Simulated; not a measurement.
# Cu2Te2, PBE: a self-consistent calculation at fixed positions

Program: an electronic-structure code (development build), plane waves with its own PAW datasets. The cell is strained, with displaced atoms. It was generated, and needn't be a real material.

## Input

Lengths are in Å, energies in eV and positions fractional. Keys for the starting density, mixing and convergence are left out.

```yaml
crystal:
  lattice:
    - [3.167112, 0.036801, 0.072087]
    - [0.047731, 4.03563, 0.032021]
    - [0.158934, 0.054432, 6.888918]
  atoms:
    - { symbol: Cu, position: [0.251384, 0.741679, 0.460827] }
    - { symbol: Cu, position: [0.75602, 0.252625, 0.556049] }
    - { symbol: Te, position: [0.233339, 0.249382, 0.207325] }
    - { symbol: Te, position: [0.770066, 0.749077, 0.76931] }
kpoints:
  mp_grid: { grid: [6, 5, 3], shift: [0.5, 0.5, 0.5] }
magnetization:
  spin_polarized: true
  magnetic_field: 8.53
scf:
  occupations: { method: fermi_dirac }
hamiltonian:
  pseudopotentials: { kind: paw }
  xc: pbe
basis:
  ecutwfc: 420
```

## Result

- Free energy: -27210.4198 eV per cell, -6802.6050 eV per atom (its zero depends on the PAW datasets)
- Energy extrapolated to zero smearing: -27210.3953 eV per cell
- Valence electrons: 70
- k-points at the start of the run: 45
- Spin: collinear, with every site's spin moment under 0.01 μB

Electrons near each atom are the smooth valence density's integral over a sphere (radii in Å: Cu 1.40, Te 1.40). The spheres may overlap, only waves up to 11 Å⁻¹ are summed, and the values aren't ionic charges.

| Atom | Electrons |
|---|---|
| Cu 1 | 18.64 |
| Cu 2 | 18.69 |
| Te 3 | 14.05 |
| Te 4 | 14.20 |

Long-wave Fourier components of the smooth valence density, as its integral over the cell times exp(-iG·r), in electrons:

| h k l | d, Å | Re | Im |
|---|---|---|---|
| 0 0 1 | 6.883 | -28.7 | 2.21 |
| 0 1 0 | 4.035 | -1.14 | -0.02 |
| 0 1 1 | 3.504 | -10.5 | -1.97 |
| 0 1 -1 | 3.458 | 12.4 | -1.98 |
| 0 0 2 | 3.442 | 6.18 | -5.54 |
| 1 0 0 | 3.164 | 2.70 | -0.02 |
| 1 0 1 | 2.926 | -26.3 | -0.41 |
| 1 0 -1 | 2.826 | 25.6 | -1.24 |
| 0 1 2 | 2.638 | -22.3 | 0.48 |
| 0 1 -2 | 2.599 | 20.5 | 0.92 |
| 1 1 0 | 2.518 | 10.8 | -0.04 |
| 1 -1 0 | 2.462 | -10.9 | 0.84 |
| 1 1 1 | 2.400 | -28.8 | 1.11 |
| 1 0 2 | 2.384 | 7.59 | -2.91 |

This state isn't known to be the ground state.
